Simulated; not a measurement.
# AuHf2, r2SCAN: a self-consistent calculation at fixed positions

Program: an electronic-structure code (development build), plane waves with its own PAW datasets. The cell is a known structure type with other elements put in, at an estimated volume. It was generated, and needn't be a real material.

## Input

Lengths are in Å, energies in eV and positions fractional. Keys for the starting density, mixing and convergence are left out.

```yaml
crystal:
  lattice:
    - [0.0, 3.381138, 0.0]
    - [3.381138, 0.0, 0.0]
    - [1.690569, 1.690569, -5.751886]
  atoms:
    - { symbol: Au, position: [0.0, 0.0, 0.0] }
    - { symbol: Hf, position: [0.33, 0.33, 0.34] }
    - { symbol: Hf, position: [0.67, 0.67, 0.66] }
kpoints:
  mp_grid: { grid: [6, 6, 3], shift: [0.0, 0.0, 0.0] }
magnetization:
  spin_polarized: false
scf:
  occupations: { method: gaussian, width: 0.0126 }
  lower_state_search: "off"
hamiltonian:
  pseudopotentials: { kind: paw }
  xc: r2scan
basis:
  ecutwfc: 500
```

## Result

- Free energy: -44630.7084 eV per cell, -14876.9028 eV per atom (its zero depends on the PAW datasets)
- Energy extrapolated to zero smearing: -44630.7082 eV per cell
- Valence electrons: 71
- k-points at the start of the run: 34
- Spin: not polarised

Electrons near each atom are the smooth valence density's integral over a sphere (radii in Å: Au 1.40, Hf 1.40). The spheres may overlap, only waves up to 11 Å⁻¹ are summed, and the values aren't ionic charges.

| Atom | Electrons |
|---|---|
| Au 1 | 17.86 |
| Hf 2 | 23.87 |
| Hf 3 | 23.87 |

Long-wave Fourier components of the smooth valence density, as its integral over the cell times exp(-iG·r), in electrons:

| h k l | d, Å | Re | Im |
|---|---|---|---|
| 0 0 1 | 5.752 | -8.10 | 0.00 |
| 0 1 0 | 3.244 | -4.96 | 0.00 |
| 0 1 1 | 3.244 | -4.96 | 0.00 |
| 1 0 0 | 3.244 | -4.96 | 0.00 |
| 1 0 1 | 3.244 | -4.96 | 0.00 |
| 0 0 2 | 2.876 | -2.88 | 0.00 |
| 0 1 2 | 2.536 | 40.4 | 0.00 |
| 0 1 -1 | 2.536 | 40.4 | 0.00 |
| 1 0 2 | 2.536 | 40.4 | 0.00 |
| 1 0 -1 | 2.536 | 40.4 | 0.00 |
| 1 1 1 | 2.391 | 38.2 | 0.00 |
| 1 -1 0 | 2.391 | 38.2 | 0.00 |
| 1 1 0 | 2.208 | -6.19 | 0.00 |
| 1 1 2 | 2.208 | -6.19 | 0.00 |

This state isn't known to be the ground state.
